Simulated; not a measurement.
# S8Mo6Yb, a composed functional: a self-consistent calculation at fixed positions

Program: an electronic-structure code (development build), plane waves with its own PAW datasets. The cell matches entry 1530563 of the Crystallography Open Database, at 1.001 times its volume per atom.

## Input

Lengths are in Å, energies in eV and positions fractional. Keys for the starting density, mixing and convergence are left out.

```yaml
crystal:
  lattice:
    - [6.50759137, 0.0, 0.0]
    - [0.07109411, 6.50720129, 0.0]
    - [0.07109411, 0.07032396, 6.50682122]
  atoms:
    - { symbol: S, position: [0.2397, 0.2397, 0.2397] }
    - { symbol: S, position: [0.7603, 0.7603, 0.7603] }
    - { symbol: S, position: [0.3772, 0.1266, 0.7468] }
    - { symbol: S, position: [0.7468, 0.3772, 0.1266] }
    - { symbol: S, position: [0.1266, 0.7468, 0.3772] }
    - { symbol: S, position: [0.6228, 0.8734, 0.2532] }
    - { symbol: S, position: [0.2532, 0.6228, 0.8734] }
    - { symbol: S, position: [0.8734, 0.2532, 0.6228] }
    - { symbol: Mo, position: [0.225, 0.41815, 0.56046] }
    - { symbol: Mo, position: [0.56046, 0.225, 0.41815] }
    - { symbol: Mo, position: [0.41815, 0.56046, 0.225] }
    - { symbol: Mo, position: [0.775, 0.58185, 0.43954] }
    - { symbol: Mo, position: [0.43954, 0.775, 0.58185] }
    - { symbol: Mo, position: [0.58185, 0.43954, 0.775] }
    - { symbol: Yb, position: [0.0, 0.0, 0.0] }
kpoints:
  mp_grid: { grid: [3, 3, 3], shift: [0.5, 0.5, 0.5] }
magnetization:
  spin_polarized: false
scf:
  occupations: { method: fermi_dirac }
  lower_state_search: "off"
hamiltonian:
  pseudopotentials: { kind: paw }
  xc: { exchange: { b88: 0.75, rpw86: 0.25 }, correlation: lyp }
basis:
  ecutwfc: 420
```

## Result

- Free energy: -50967.3672 eV per cell, -3397.8245 eV per atom (its zero depends on the PAW datasets)
- Energy extrapolated to zero smearing: -50967.2017 eV per cell
- Valence electrons: 156
- k-points at the start of the run: 6
- Spin: not polarised

Electrons near each atom are the smooth valence density's integral over a sphere (radii in Å: S 1.32, Mo 1.40, Yb 1.40). The spheres may overlap, only waves up to 11 Å⁻¹ are summed, and the values aren't ionic charges.

| Atom | Electrons |
|---|---|
| S 1 | 5.63 |
| S 2 | 5.63 |
| S 3 | 5.57 |
| S 4 | 5.57 |
| S 5 | 5.57 |
| S 6 | 5.57 |
| S 7 | 5.57 |
| S 8 | 5.57 |
| Mo 9 | 12.98 |
| Mo 10 | 12.98 |
| Mo 11 | 12.98 |
| Mo 12 | 12.98 |
| Mo 13 | 12.98 |
| Mo 14 | 12.98 |
| Yb 15 | 21.94 |

Long-wave Fourier components of the smooth valence density, as its integral over the cell times exp(-iG·r), in electrons:

| h k l | d, Å | Re | Im |
|---|---|---|---|
| 1 0 0 | 6.507 | -18.0 | 0.00 |
| 0 0 1 | 6.507 | -18.0 | 0.00 |
| 0 1 0 | 6.507 | -18.0 | 0.00 |
| 0 1 1 | 4.626 | 27.5 | 0.00 |
| 1 0 1 | 4.626 | 27.5 | 0.00 |
| 1 1 0 | 4.626 | 27.5 | 0.00 |
| 0 1 -1 | 4.576 | 26.3 | 0.00 |
| 1 0 -1 | 4.576 | 26.3 | 0.00 |
| 1 -1 0 | 4.576 | 26.3 | 0.00 |
| 1 1 1 | 3.798 | 32.8 | 0.00 |
| 1 1 -1 | 3.743 | 22.9 | 0.00 |
| 1 -1 1 | 3.743 | 22.9 | 0.00 |
| 1 -1 -1 | 3.743 | 22.9 | 0.00 |
| 2 0 0 | 3.253 | 10.1 | 0.00 |

This state isn't known to be the ground state.
